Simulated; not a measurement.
# Pd3Ti2Ge3, r2SCAN with spin-orbit coupling: a self-consistent calculation at fixed positions

Program: an electronic-structure code (development build), plane waves with its own PAW datasets. The cell is a crystal's, with a point defect. It was generated, and needn't be a real material.

## Input

Lengths are in Å, energies in eV and positions fractional. Keys for the starting density, mixing and convergence are left out.

```yaml
crystal:
  lattice:
    - [6.779685, -0.008049, -0.026427]
    - [-3.396814, 5.790363, 0.007882]
    - [-0.014808, -0.00345, 3.762626]
  atoms:
    - { symbol: Pd, position: [0.27652, 0.013152, 0.492525] }
    - { symbol: Pd, position: [0.782841, 0.761065, 0.581903] }
    - { symbol: Pd, position: [0.02948, 0.236967, 0.509258] }
    - { symbol: Ti, position: [0.603345, 0.018826, 0.042898] }
    - { symbol: Ti, position: [0.041168, 0.590974, 0.020996] }
    - { symbol: Ge, position: [0.361092, 0.687075, 0.483375] }
    - { symbol: Ge, position: [0.654624, 0.297886, 0.570053] }
    - { symbol: Ge, position: [0.003849, 0.055916, 0.042956] }
kpoints:
  mp_grid: { grid: [3, 3, 5], shift: [0.5, 0.0, 0.0] }
magnetization:
  noncollinear: true
  spin_orbit: true
scf:
  occupations: { method: gaussian, width: 0.0215 }
hamiltonian:
  pseudopotentials: { kind: paw_fr }
  xc: r2scan
basis:
  ecutwfc: 500
```

## Result

- Free energy: -38844.5715 eV per cell, -4855.5714 eV per atom (its zero depends on the PAW datasets)
- Energy extrapolated to zero smearing: -38844.5700 eV per cell
- Valence electrons: 120
- k-points at the start of the run: 23
- Spin: spinor wavefunctions, with every site's spin moment under 0.01 μB

Electrons near each atom are the smooth valence density's integral over a sphere (radii in Å: Pd 1.40, Ti 1.40, Ge 1.40). The spheres may overlap, only waves up to 11 Å⁻¹ are summed, and the values aren't ionic charges.

| Atom | Electrons |
|---|---|
| Pd 1 | 17.49 |
| Pd 2 | 17.30 |
| Pd 3 | 17.77 |
| Ti 4 | 10.89 |
| Ti 5 | 10.54 |
| Ge 6 | 13.12 |
| Ge 7 | 13.20 |
| Ge 8 | 13.75 |

Long-wave Fourier components of the smooth valence density, as its integral over the cell times exp(-iG·r), in electrons:

| h k l | d, Å | Re | Im |
|---|---|---|---|
| 1 -1 0 | 5.856 | -1.60 | 4.68 |
| 1 0 0 | 5.843 | 15.3 | 0.99 |
| 0 1 0 | 5.786 | 22.9 | -1.67 |
| 0 0 1 | 3.763 | -32.3 | 3.99 |
| 2 -1 0 | 3.390 | 22.9 | 19.0 |
| 1 -2 0 | 3.356 | 12.8 | -8.12 |
| 1 1 0 | 3.349 | 1.81 | -13.9 |
| 1 0 -1 | 3.175 | 20.1 | 7.97 |
| 1 -1 -1 | 3.174 | -12.2 | 0.42 |
| 1 -1 1 | 3.157 | -1.25 | 8.74 |
| 0 1 -1 | 3.157 | 3.50 | 6.42 |
| 1 0 1 | 3.152 | 0.54 | 4.54 |
| 0 1 1 | 3.152 | 1.67 | -2.80 |
| 2 -2 0 | 2.928 | -0.90 | 9.91 |

A later search on this cell and these settings reached a state 4.1 meV per atom lower, so the state above isn't the ground state.
